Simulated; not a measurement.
# Al6Rh4La2, a composed functional: a self-consistent calculation at fixed positions

Program: an electronic-structure code (development build), plane waves with its own PAW datasets. The cell is a known structure type with other elements put in, at an estimated volume. It was generated, and needn't be a real material.

## Input

Lengths are in Å, energies in eV and positions fractional. Keys for the starting density, mixing and convergence are left out.

```yaml
crystal:
  lattice:
    - [5.171462, 3.982427, 0.0]
    - [5.171462, -3.982427, 0.0]
    - [0.0, 0.0, -5.223212]
  atoms:
    - { symbol: Al, position: [0.4758, 0.9178, 0.75] }
    - { symbol: Al, position: [0.5242, 0.0822, 0.25] }
    - { symbol: Al, position: [0.9178, 0.4758, 0.25] }
    - { symbol: Al, position: [0.0822, 0.5242, 0.75] }
    - { symbol: Rh, position: [0.2003, 0.2003, 0.0] }
    - { symbol: Rh, position: [0.7997, 0.7997, 0.5] }
    - { symbol: Rh, position: [0.7997, 0.7997, 0.0] }
    - { symbol: Rh, position: [0.2003, 0.2003, 0.5] }
    - { symbol: Al, position: [0.0601, 0.9399, 0.75] }
    - { symbol: Al, position: [0.9399, 0.0601, 0.25] }
    - { symbol: La, position: [0.6538, 0.3462, 0.75] }
    - { symbol: La, position: [0.3462, 0.6538, 0.25] }
kpoints:
  mp_grid: { grid: [3, 3, 4], shift: [0.0, 0.0, 0.0] }
magnetization:
  spin_polarized: false
scf:
  occupations: { method: fermi_dirac }
  lower_state_search: "off"
hamiltonian:
  pseudopotentials: { kind: paw }
  xc:
    exchange: { pbe: { weight: 1.0, kappa: 0.636, mu: 0.2509 } }
    correlation: pbesol
basis:
  ecutwfc: 420
```

## Result

- Free energy: -41552.0861 eV per cell, -3462.6738 eV per atom (its zero depends on the PAW datasets)
- Energy extrapolated to zero smearing: -41551.9682 eV per cell
- Valence electrons: 108
- k-points at the start of the run: 12
- Spin: not polarised

Electrons near each atom are the smooth valence density's integral over a sphere (radii in Å: Al 1.40, Rh 1.40, La 1.40). The spheres may overlap, only waves up to 11 Å⁻¹ are summed, and the values aren't ionic charges.

| Atom | Electrons |
|---|---|
| Al 1 | 2.49 |
| Al 2 | 2.49 |
| Al 3 | 2.49 |
| Al 4 | 2.49 |
| Rh 5 | 16.65 |
| Rh 6 | 16.65 |
| Rh 7 | 16.65 |
| Rh 8 | 16.65 |
| Al 9 | 2.56 |
| Al 10 | 2.56 |
| La 11 | 8.22 |
| La 12 | 8.22 |

Long-wave Fourier components of the smooth valence density, as its integral over the cell times exp(-iG·r), in electrons:

| h k l | d, Å | Re | Im |
|---|---|---|---|
| 0 1 0 | 6.311 | 12.6 | 0.00 |
| 1 0 0 | 6.311 | 12.6 | 0.00 |
| 1 1 0 | 5.171 | -34.1 | 0.00 |
| 0 1 1 | 4.024 | 7.32 | 0.00 |
| 0 1 -1 | 4.024 | -7.32 | 0.00 |
| 1 0 1 | 4.024 | -7.32 | 0.00 |
| 1 0 -1 | 4.024 | 7.32 | 0.00 |
| 1 -1 0 | 3.982 | 45.1 | 0.00 |
| 1 -1 1 | 3.167 | 8.00 | 0.00 |
| 1 -1 -1 | 3.167 | -8.00 | 0.00 |
| 1 2 0 | 3.164 | -39.4 | 0.00 |
| 2 1 0 | 3.164 | -39.4 | 0.00 |
| 0 2 0 | 3.155 | -36.6 | 0.00 |
| 2 0 0 | 3.155 | -36.6 | 0.00 |

This state isn't known to be the ground state.
